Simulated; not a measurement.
# NiSc, PBE0: a self-consistent calculation at fixed positions

Program: an electronic-structure code (development build), plane waves with its own PAW datasets. The cell is a known structure type with other elements put in, at an estimated volume. It was generated, and needn't be a real material.

## Input

Lengths are in Å, energies in eV and positions fractional. Keys for the starting density, mixing and convergence are left out.

```yaml
crystal:
  lattice:
    - [2.876937, 0.0, 0.0]
    - [0.0, 2.876937, 0.0]
    - [0.0, 0.0, 3.76231]
  atoms:
    - { symbol: Ni, position: [0.0, 0.0, 0.0] }
    - { symbol: Sc, position: [0.5, 0.5, 0.5] }
kpoints:
  mp_grid: { grid: [5, 5, 3], shift: [0, 0, 0] }
magnetization:
  spin_polarized: false
scf:
  occupations: { method: fermi_dirac }
hamiltonian:
  pseudopotentials: { kind: paw }
  xc: pbe0
basis:
  ecutwfc: 420
```

## Result

The hybrid ran on the mesh above. Its free energy and density were then corrected to a 6×6×5 mesh, by adding the change that a PBE run showed between the two meshes.

- Free energy: -7974.5897 eV per cell, -3987.2948 eV per atom (its zero depends on the PAW datasets)
- Valence electrons: 29
- k-points at the start of the run: 12
- Spin: not polarised

Electrons near each atom are the smooth valence density's integral over a sphere (radii in Å: Ni 1.38, Sc 1.40). The spheres may overlap, only waves up to 11 Å⁻¹ are summed, and the values aren't ionic charges.

| Atom | Electrons |
|---|---|
| Ni 1 | 17.68 |
| Sc 2 | 9.61 |

Long-wave Fourier components of the smooth valence density, as the integral over the cell of the density times exp(-iG·r), in electrons:

| h k l | d, Å | Re | Im |
|---|---|---|---|
| 0 0 1 | 3.762 | 7.59 | 0.00 |
| 0 1 0 | 2.877 | 7.40 | 0.00 |
| 1 0 0 | 2.877 | 7.40 | 0.00 |
| 0 1 1 | 2.285 | 16.3 | 0.00 |
| 0 1 -1 | 2.285 | 16.3 | 0.00 |
| 1 0 1 | 2.285 | 16.3 | 0.00 |
| 1 0 -1 | 2.285 | 16.3 | 0.00 |
| 1 1 0 | 2.034 | 14.8 | 0.00 |
| 1 -1 0 | 2.034 | 14.8 | 0.00 |
| 0 0 2 | 1.881 | 13.6 | 0.00 |
| 1 1 1 | 1.790 | 6.00 | 0.00 |
| 1 1 -1 | 1.790 | 6.00 | 0.00 |
| 1 -1 1 | 1.790 | 6.00 | 0.00 |
| 1 -1 -1 | 1.790 | 6.00 | 0.00 |

This state isn't known to be the ground state. Spin polarisation was switched off, and a magnetic state may lie much lower.
